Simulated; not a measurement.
# In8Eu2, PBEsol: a self-consistent calculation at fixed positions

Program: an electronic-structure code (development build), plane waves with its own PAW datasets. The cell is strained, with displaced atoms. It was generated, and needn't be a real material.

## Input

Lengths are in Å, energies in eV and positions fractional. Keys for the starting density, mixing and convergence are left out.

```yaml
crystal:
  lattice:
    - [0.073173, 5.005978, -0.014795]
    - [5.761563, -2.417403, -0.200581]
    - [-1.462347, 2.50228, -8.796816]
  atoms:
    - { symbol: In, position: [0.137624, 0.922698, 0.625269] }
    - { symbol: In, position: [0.823889, 0.089687, 0.320885] }
    - { symbol: In, position: [0.387378, 0.327142, 0.438677] }
    - { symbol: In, position: [0.544171, 0.70285, 0.567682] }
    - { symbol: In, position: [0.377347, 0.72455, 0.869538] }
    - { symbol: In, position: [0.621884, 0.22831, 0.125941] }
    - { symbol: Eu, position: [0.158766, 0.594775, 0.302887] }
    - { symbol: Eu, position: [0.827292, 0.357892, 0.695595] }
    - { symbol: In, position: [0.128946, 0.235453, 0.959903] }
    - { symbol: In, position: [0.853094, 0.793208, 0.062568] }
kpoints:
  mp_grid: { grid: [4, 3, 2], shift: [0.5, 0.5, 0.0] }
magnetization:
  spin_polarized: false
scf:
  occupations: { method: cold, width: 0.2833 }
  lower_state_search: "off"
hamiltonian:
  pseudopotentials: { kind: paw }
  xc: pbesol
basis:
  ecutwfc: 420
```

## Result

- Free energy: -61518.4958 eV per cell, -6151.8496 eV per atom (its zero depends on the PAW datasets)
- Energy extrapolated to zero smearing: -61518.1437 eV per cell
- Valence electrons: 138
- k-points at the start of the run: 12
- Spin: not polarised

Electrons near each atom are the smooth valence density's integral over a sphere (radii in Å: In 1.40, Eu 1.40). The spheres may overlap, only waves up to 11 Å⁻¹ are summed, and the values aren't ionic charges.

| Atom | Electrons |
|---|---|
| In 1 | 11.53 |
| In 2 | 11.64 |
| In 3 | 11.83 |
| In 4 | 11.84 |
| In 5 | 11.50 |
| In 6 | 11.61 |
| Eu 7 | 14.81 |
| Eu 8 | 14.73 |
| In 9 | 11.56 |
| In 10 | 11.54 |

Long-wave Fourier components of the smooth valence density, as its integral over the cell times exp(-iG·r), in electrons:

| h k l | d, Å | Re | Im |
|---|---|---|---|
| 0 0 1 | 8.837 | -6.72 | -3.34 |
| 0 1 0 | 5.749 | -6.23 | -3.45 |
| 0 1 -1 | 5.141 | 14.6 | -0.23 |
| 0 1 1 | 4.551 | -0.86 | -2.71 |
| 1 0 0 | 4.543 | 5.22 | -1.23 |
| 1 -1 1 | 4.457 | 4.84 | 1.63 |
| 1 0 1 | 4.434 | 11.2 | 3.02 |
| 0 0 2 | 4.419 | 2.55 | -5.12 |
| 1 -1 0 | 4.338 | -4.59 | 11.8 |
| 0 1 -2 | 3.752 | 2.91 | 10.9 |
| 1 0 -1 | 3.736 | 2.81 | 6.65 |
| 1 -1 2 | 3.698 | 9.18 | -3.24 |
| 1 0 2 | 3.560 | 12.9 | -9.09 |
| 1 -1 -1 | 3.502 | -3.96 | 0.87 |

This state isn't known to be the ground state.
